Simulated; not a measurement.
# Pt3LuB, r2SCAN: a self-consistent calculation at fixed positions

Program: an electronic-structure code (development build), plane waves with its own PAW datasets. The cell is a known structure type with other elements put in, then strained and with its atoms displaced. It was generated, and needn't be a real material.

## Input

Lengths are in Å, energies in eV and positions fractional. Keys for the starting density, mixing and convergence are left out.

```yaml
crystal:
  lattice:
    - [3.984623, 0.066209, 0.047764]
    - [0.066209, 4.222239, 0.085764]
    - [0.047764, 0.085764, 4.177817]
  atoms:
    - { symbol: Pt, position: [0.00933, 0.490755, 0.495289] }
    - { symbol: Pt, position: [0.495207, 0.004944, 0.495876] }
    - { symbol: Pt, position: [0.496048, 0.500787, 0.000426] }
    - { symbol: Lu, position: [0.987477, 0.995881, 0.98029] }
    - { symbol: B, position: [0.504599, 0.496066, 0.50064] }
kpoints:
  mp_grid: { grid: [5, 4, 4], shift: [0.5, 0.5, 0.5] }
magnetization:
  spin_polarized: false
scf:
  occupations: { method: fermi_dirac, width: 0.0739 }
  lower_state_search: "off"
hamiltonian:
  pseudopotentials: { kind: paw }
  xc: r2scan
basis:
  ecutwfc: 500
```

## Result

- Free energy: -52513.7181 eV per cell, -10502.7436 eV per atom (its zero depends on the PAW datasets)
- Energy extrapolated to zero smearing: -52513.6951 eV per cell
- Valence electrons: 82
- k-points at the start of the run: 40
- Spin: not polarised

Electrons near each atom are the smooth valence density's integral over a sphere (radii in Å: Pt 1.40, Lu 1.40, B 1.15). The spheres may overlap, only waves up to 11 Å⁻¹ are summed, and the values aren't ionic charges.

| Atom | Electrons |
|---|---|
| Pt 1 | 17.54 |
| Pt 2 | 17.40 |
| Pt 3 | 17.42 |
| Lu 4 | 23.02 |
| B 5 | 3.84 |

Long-wave Fourier components of the smooth valence density, as its integral over the cell times exp(-iG·r), in electrons:

| h k l | d, Å | Re | Im |
|---|---|---|---|
| 0 1 0 | 4.218 | 4.39 | -0.69 |
| 0 0 1 | 4.174 | 4.24 | 1.71 |
| 1 0 0 | 3.982 | 4.36 | 0.09 |
| 0 1 1 | 3.029 | 7.39 | 3.73 |
| 1 1 0 | 2.942 | 7.49 | 2.00 |
| 1 0 1 | 2.914 | 7.20 | 4.03 |
| 0 1 -1 | 2.909 | 7.43 | -0.68 |
| 1 -1 0 | 2.851 | 7.53 | 1.70 |
| 1 0 -1 | 2.850 | 7.51 | -0.11 |
| 1 1 1 | 2.457 | 39.9 | 4.01 |
| 1 -1 -1 | 2.367 | 38.5 | -1.63 |
| 1 1 -1 | 2.356 | 38.4 | -0.58 |
| 1 -1 1 | 2.342 | 37.9 | 2.81 |
| 0 2 0 | 2.109 | 34.7 | 1.02 |

This state isn't known to be the ground state.
